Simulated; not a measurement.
# F6YCs2Sb, PBE: a self-consistent calculation at fixed positions

Program: an electronic-structure code (development build), plane waves with its own PAW datasets. The cell is a known structure type with other elements put in, at an estimated volume. It was generated, and needn't be a real material.

## Input

Lengths are in Å, energies in eV and positions fractional. Keys for the starting density, mixing and convergence are left out.

```yaml
crystal:
  lattice:
    - [0.0, 4.644139, 4.644139]
    - [4.644139, 0.0, 4.644139]
    - [4.644139, 4.644139, 0.0]
  atoms:
    - { symbol: F, position: [0.75, 0.25, 0.25] }
    - { symbol: F, position: [0.25, 0.75, 0.25] }
    - { symbol: F, position: [0.25, 0.75, 0.75] }
    - { symbol: F, position: [0.75, 0.25, 0.75] }
    - { symbol: F, position: [0.25, 0.25, 0.75] }
    - { symbol: F, position: [0.75, 0.75, 0.25] }
    - { symbol: "Y", position: [0.0, 0.0, 0.0] }
    - { symbol: Cs, position: [0.25, 0.25, 0.25] }
    - { symbol: Cs, position: [0.75, 0.75, 0.75] }
    - { symbol: Sb, position: [0.5, 0.5, 0.5] }
kpoints:
  mp_grid: { grid: [4, 4, 4], shift: [0.0, 0.0, 0.0] }
magnetization:
  spin_polarized: false
scf:
  occupations: { method: cold, width: 0.0361 }
  lower_state_search: "off"
hamiltonian:
  pseudopotentials: { kind: paw }
  xc: pbe
basis:
  ecutwfc: 420
```

## Result

- Free energy: -26533.1398 eV per cell, -2653.3140 eV per atom (its zero depends on the PAW datasets)
- Energy extrapolated to zero smearing: -26533.1387 eV per cell
- Valence electrons: 86
- k-points at the start of the run: 8
- Spin: not polarised

Electrons near each atom are the smooth valence density's integral over a sphere (radii in Å: F 0.96, Y 1.40, Cs 1.40, Sb 1.40). The spheres may overlap, only waves up to 11 Å⁻¹ are summed, and the values aren't ionic charges.

| Atom | Electrons |
|---|---|
| F 1 | 6.69 |
| F 2 | 6.69 |
| F 3 | 6.69 |
| F 4 | 6.69 |
| F 5 | 6.69 |
| F 6 | 6.69 |
| Y 7 | 8.80 |
| Cs 8 | 6.70 |
| Cs 9 | 6.70 |
| Sb 10 | 12.94 |

Long-wave Fourier components of the smooth valence density, as its integral over the cell times exp(-iG·r), in electrons:

| h k l | d, Å | Re | Im |
|---|---|---|---|
| 0 0 1 | 5.363 | -4.11 | 0.00 |
| 0 1 0 | 5.363 | -4.11 | 0.00 |
| 1 0 0 | 5.363 | -4.11 | 0.00 |
| 1 1 1 | 5.363 | -4.11 | 0.00 |
| 0 1 1 | 4.644 | 21.0 | 0.00 |
| 1 0 1 | 4.644 | 21.0 | 0.00 |
| 1 1 0 | 4.644 | 21.0 | 0.00 |
| 1 2 1 | 3.284 | 10.8 | 0.00 |
| 2 1 1 | 3.284 | 10.8 | 0.00 |
| 0 1 -1 | 3.284 | 10.8 | 0.00 |
| 1 0 -1 | 3.284 | 10.8 | 0.00 |
| 1 1 2 | 3.284 | 10.8 | 0.00 |
| 1 -1 0 | 3.284 | 10.8 | 0.00 |
| 0 1 2 | 2.800 | -3.47 | 0.00 |

This state isn't known to be the ground state.
